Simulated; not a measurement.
# Ca2HfO2Br2, PBE: a self-consistent calculation at fixed positions

Program: an electronic-structure code (development build), plane waves with its own PAW datasets. The cell is a known structure type with other elements put in, at an estimated volume. It was generated, and needn't be a real material.

## Input

Lengths are in Å, energies in eV and positions fractional. Keys for the starting density, mixing and convergence are left out.

```yaml
crystal:
  lattice:
    - [0.0, 3.930454, 0.0]
    - [3.930454, 0.0, 0.0]
    - [1.965227, 1.965227, -8.438019]
  atoms:
    - { symbol: Ca, position: [0.395, 0.395, 0.21] }
    - { symbol: Ca, position: [0.605, 0.605, 0.79] }
    - { symbol: Hf, position: [0.0, 0.0, 0.0] }
    - { symbol: O, position: [0.5, 0.0, 0.0] }
    - { symbol: O, position: [0.0, 0.5, 0.0] }
    - { symbol: Br, position: [0.147, 0.147, 0.706] }
    - { symbol: Br, position: [0.853, 0.853, 0.294] }
kpoints:
  mp_grid: { grid: [5, 5, 2], shift: [0.0, 0.0, 0.0] }
magnetization:
  spin_polarized: false
scf:
  occupations: { method: fermi_dirac }
  lower_state_search: "off"
hamiltonian:
  pseudopotentials: { kind: paw }
  xc: pbe
basis:
  ecutwfc: 420
```

## Result

- Free energy: -26063.6251 eV per cell, -3723.3750 eV per atom (its zero depends on the PAW datasets)
- Energy extrapolated to zero smearing: -26063.5461 eV per cell
- Valence electrons: 72
- k-points at the start of the run: 18
- Spin: not polarised

Electrons near each atom are the smooth valence density's integral over a sphere (radii in Å: Ca 1.40, Hf 1.40, O 0.95, Br 1.40). The spheres may overlap, only waves up to 11 Å⁻¹ are summed, and the values aren't ionic charges.

| Atom | Electrons |
|---|---|
| Ca 1 | 8.59 |
| Ca 2 | 8.59 |
| Hf 3 | 25.25 |
| O 4 | 5.85 |
| O 5 | 5.85 |
| Br 6 | 6.32 |
| Br 7 | 6.32 |

Long-wave Fourier components of the smooth valence density, as its integral over the cell times exp(-iG·r), in electrons:

| h k l | d, Å | Re | Im |
|---|---|---|---|
| 0 0 1 | 8.438 | 37.2 | 0.00 |
| 0 0 2 | 4.219 | 11.3 | 0.00 |
| 0 1 0 | 3.828 | 14.3 | 0.00 |
| 0 1 1 | 3.828 | 14.3 | 0.00 |
| 1 0 0 | 3.828 | 14.3 | 0.00 |
| 1 0 1 | 3.828 | 14.3 | 0.00 |
| 0 1 2 | 3.222 | 17.0 | 0.00 |
| 0 1 -1 | 3.222 | 17.0 | 0.00 |
| 1 0 2 | 3.222 | 17.0 | 0.00 |
| 1 0 -1 | 3.222 | 17.0 | 0.00 |
| 0 0 3 | 2.813 | 21.6 | 0.00 |
| 1 1 1 | 2.779 | 23.4 | 0.00 |
| 1 -1 0 | 2.779 | 23.4 | 0.00 |
| 1 1 0 | 2.640 | 9.10 | 0.00 |

This state isn't known to be the ground state.
